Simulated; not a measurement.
# ScRh, r2SCAN: a self-consistent calculation at fixed positions

Program: an electronic-structure code (development build), plane waves with its own PAW datasets. The cell is a known structure type with other elements put in, then strained and with its atoms displaced. It was generated, and needn't be a real material.

## Input

Lengths are in Å, energies in eV and positions fractional. Keys for the starting density, mixing and convergence are left out.

```yaml
crystal:
  lattice:
    - [3.126911, -0.007502, 0.023749]
    - [-0.007502, 3.183502, -0.021425]
    - [0.023749, -0.021425, 3.187531]
  atoms:
    - { symbol: Sc, position: [0.518877, 0.484583, 0.505224] }
    - { symbol: Rh, position: [0.999484, 0.986357, 0.026259] }
kpoints:
  mp_grid: { grid: [6, 6, 6], shift: [0.0, 0.5, 0.0] }
magnetization:
  spin_polarized: false
scf:
  occupations: { method: fermi_dirac }
  lower_state_search: "off"
hamiltonian:
  pseudopotentials: { kind: paw }
  xc: r2scan
basis:
  ecutwfc: 500
```

## Result

- Free energy: -8557.9583 eV per cell, -4278.9791 eV per atom (its zero depends on the PAW datasets)
- Energy extrapolated to zero smearing: -8557.9440 eV per cell
- Valence electrons: 28
- k-points at the start of the run: 108
- Spin: not polarised

Electrons near each atom are the smooth valence density's integral over a sphere (radii in Å: Sc 1.40, Rh 1.40). The spheres may overlap, only waves up to 11 Å⁻¹ are summed, and the values aren't ionic charges.

| Atom | Electrons |
|---|---|
| Sc 1 | 9.82 |
| Rh 2 | 16.42 |

Long-wave Fourier components of the smooth valence density, as the integral over the cell of the density times exp(-iG·r), in electrons:

| h k l | d, Å | Re | Im |
|---|---|---|---|
| 0 0 1 | 3.187 | 4.50 | -1.65 |
| 0 1 0 | 3.183 | 4.64 | 0.32 |
| 1 0 0 | 3.127 | 4.63 | 0.82 |
| 0 1 -1 | 2.268 | 12.4 | 2.59 |
| 1 0 1 | 2.249 | 12.4 | -1.98 |
| 0 1 1 | 2.237 | 12.4 | -0.32 |
| 1 -1 0 | 2.236 | 12.3 | -1.64 |
| 1 1 0 | 2.225 | 12.4 | 0.59 |
| 1 0 -1 | 2.215 | 12.2 | 0.90 |
| 1 -1 1 | 1.848 | 2.09 | -0.52 |
| 1 1 1 | 1.826 | 2.09 | -0.23 |
| 1 1 -1 | 1.823 | 1.91 | 1.37 |
| 1 -1 -1 | 1.813 | 2.11 | 1.09 |
| 0 0 2 | 1.593 | 6.80 | -1.59 |

This state isn't known to be the ground state.
